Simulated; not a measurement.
# La2Si4Al2, PBEsol: a self-consistent calculation at fixed positions

Program: an electronic-structure code (development build), plane waves with its own PAW datasets. The cell is a crystal's, with a point defect. It was generated, and needn't be a real material.

## Input

Lengths are in Å, energies in eV and positions fractional. Keys for the starting density, mixing and convergence are left out.

```yaml
crystal:
  lattice:
    - [2.064503, 3.620214, -0.029597]
    - [-2.038601, 3.605259, -0.041008]
    - [0.031102, -0.11111, 11.495946]
  atoms:
    - { symbol: La, position: [0.001209, 0.002211, 0.190702] }
    - { symbol: La, position: [0.011053, 0.033531, 0.819833] }
    - { symbol: Si, position: [0.340067, 0.324641, 0.995187] }
    - { symbol: Al, position: [0.641188, 0.678436, 0.011736] }
    - { symbol: Si, position: [0.33325, 0.3059, 0.350814] }
    - { symbol: Si, position: [0.667574, 0.643844, 0.640171] }
    - { symbol: Al, position: [0.289311, 0.331582, 0.561807] }
    - { symbol: Si, position: [0.691606, 0.632865, 0.42042] }
kpoints:
  mp_grid: { grid: [5, 5, 2], shift: [0.0, 0.5, 0.0] }
magnetization:
  spin_polarized: false
scf:
  occupations: { method: fermi_dirac, width: 0.0453 }
  lower_state_search: "off"
hamiltonian:
  pseudopotentials: { kind: paw }
  xc: pbesol
basis:
  ecutwfc: 420
```

## Result

- Free energy: -15860.3786 eV per cell, -1982.5473 eV per atom (its zero depends on the PAW datasets)
- Energy extrapolated to zero smearing: -15860.3698 eV per cell
- Valence electrons: 44
- k-points at the start of the run: 26
- Spin: not polarised

Electrons near each atom are the smooth valence density's integral over a sphere (radii in Å: La 1.40, Si 1.40, Al 1.40). The spheres may overlap, only waves up to 11 Å⁻¹ are summed, and the values aren't ionic charges.

| Atom | Electrons |
|---|---|
| La 1 | 8.30 |
| La 2 | 8.26 |
| Si 3 | 3.56 |
| Al 4 | 2.46 |
| Si 5 | 3.51 |
| Si 6 | 3.41 |
| Al 7 | 2.22 |
| Si 8 | 3.30 |

Long-wave Fourier components of the smooth valence density, as the integral over the cell of the density times exp(-iG·r), in electrons:

| h k l | d, Å | Re | Im |
|---|---|---|---|
| 0 0 1 | 11.494 | 4.18 | -1.22 |
| 0 0 2 | 5.747 | -4.74 | 1.50 |
| 0 0 3 | 3.831 | -4.86 | 0.54 |
| 1 1 0 | 3.612 | 5.90 | -2.11 |
| 1 0 0 | 3.579 | 6.47 | -0.46 |
| 0 1 0 | 3.557 | 5.99 | -1.68 |
| 1 1 -1 | 3.465 | 2.51 | 0.61 |
| 1 1 1 | 3.427 | 6.94 | 0.92 |
| 1 0 -1 | 3.422 | 4.79 | -1.41 |
| 1 0 1 | 3.413 | 3.20 | -1.24 |
| 0 1 -1 | 3.412 | 5.19 | -1.05 |
| 0 1 1 | 3.384 | 4.47 | -1.46 |
| 1 1 -2 | 3.085 | -6.57 | 1.19 |
| 1 0 -2 | 3.045 | -7.63 | -0.22 |

This state isn't known to be the ground state.
